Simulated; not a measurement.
# O6Ti2B2, RPBE: a self-consistent calculation at fixed positions

Program: an electronic-structure code (development build), plane waves with its own PAW datasets. The cell is strained, with displaced atoms. It was generated, and needn't be a real material.

## Input

Lengths are in Å, energies in eV and positions fractional. Keys for the starting density, mixing and convergence are left out.

```yaml
crystal:
  lattice:
    - [2.399223, 4.134146, 0.037271]
    - [-2.398782, 4.133891, 0.008496]
    - [0.030542, -2.727828, 5.133866]
  atoms:
    - { symbol: O, position: [0.943615, 0.264371, 0.748873] }
    - { symbol: O, position: [0.545684, 0.952715, 0.747586] }
    - { symbol: O, position: [0.250582, 0.544639, 0.748971] }
    - { symbol: O, position: [0.054216, 0.757433, 0.249057] }
    - { symbol: O, position: [0.459206, 0.048731, 0.260116] }
    - { symbol: O, position: [0.754764, 0.447797, 0.235711] }
    - { symbol: Ti, position: [0.993912, 0.004416, 0.004594] }
    - { symbol: Ti, position: [0.504913, 0.504706, 0.495017] }
    - { symbol: B, position: [0.241639, 0.25098, 0.761477] }
    - { symbol: B, position: [0.752965, 0.762192, 0.262836] }
kpoints:
  mp_grid: { grid: [5, 5, 4], shift: [0.0, 0.5, 0.5] }
magnetization:
  spin_polarized: false
scf:
  occupations: { method: fermi_dirac }
  lower_state_search: "off"
hamiltonian:
  pseudopotentials: { kind: paw }
  xc: rpbe
basis:
  ecutwfc: 420
```

## Result

- Free energy: -8747.2346 eV per cell, -874.7235 eV per atom (its zero depends on the PAW datasets)
- Energy extrapolated to zero smearing: -8747.0568 eV per cell
- Valence electrons: 66
- k-points at the start of the run: 50
- Spin: not polarised

Electrons near each atom are the smooth valence density's integral over a sphere (radii in Å: O 0.95, Ti 1.40, B 1.15). The spheres may overlap, only waves up to 11 Å⁻¹ are summed, and the values aren't ionic charges.

| Atom | Electrons |
|---|---|
| O 1 | 5.89 |
| O 2 | 5.83 |
| O 3 | 5.81 |
| O 4 | 5.83 |
| O 5 | 5.87 |
| O 6 | 5.85 |
| Ti 7 | 11.02 |
| Ti 8 | 10.98 |
| B 9 | 4.77 |
| B 10 | 4.66 |

Long-wave Fourier components of the smooth valence density, as its integral over the cell times exp(-iG·r), in electrons:

| h k l | d, Å | Re | Im |
|---|---|---|---|
| 0 0 1 | 5.149 | 0.00 | -0.51 |
| 1 0 0 | 4.024 | 0.00 | 0.80 |
| 0 1 0 | 4.003 | -0.10 | -0.26 |
| 1 1 -1 | 3.982 | 0.16 | 1.38 |
| 0 1 -1 | 3.663 | 8.64 | 0.20 |
| 1 1 0 | 3.661 | 9.50 | -0.32 |
| 1 0 -1 | 3.631 | 9.86 | 0.46 |
| 1 0 1 | 2.849 | 19.7 | 0.31 |
| 0 1 1 | 2.820 | 18.6 | -1.26 |
| 1 1 -2 | 2.807 | 19.7 | 0.48 |
| 0 0 2 | 2.574 | -13.2 | -0.20 |
| 1 1 1 | 2.488 | 0.70 | -0.79 |
| 0 1 -2 | 2.484 | 0.14 | -0.13 |
| 1 0 -2 | 2.459 | -0.82 | 1.53 |

This state isn't known to be the ground state.
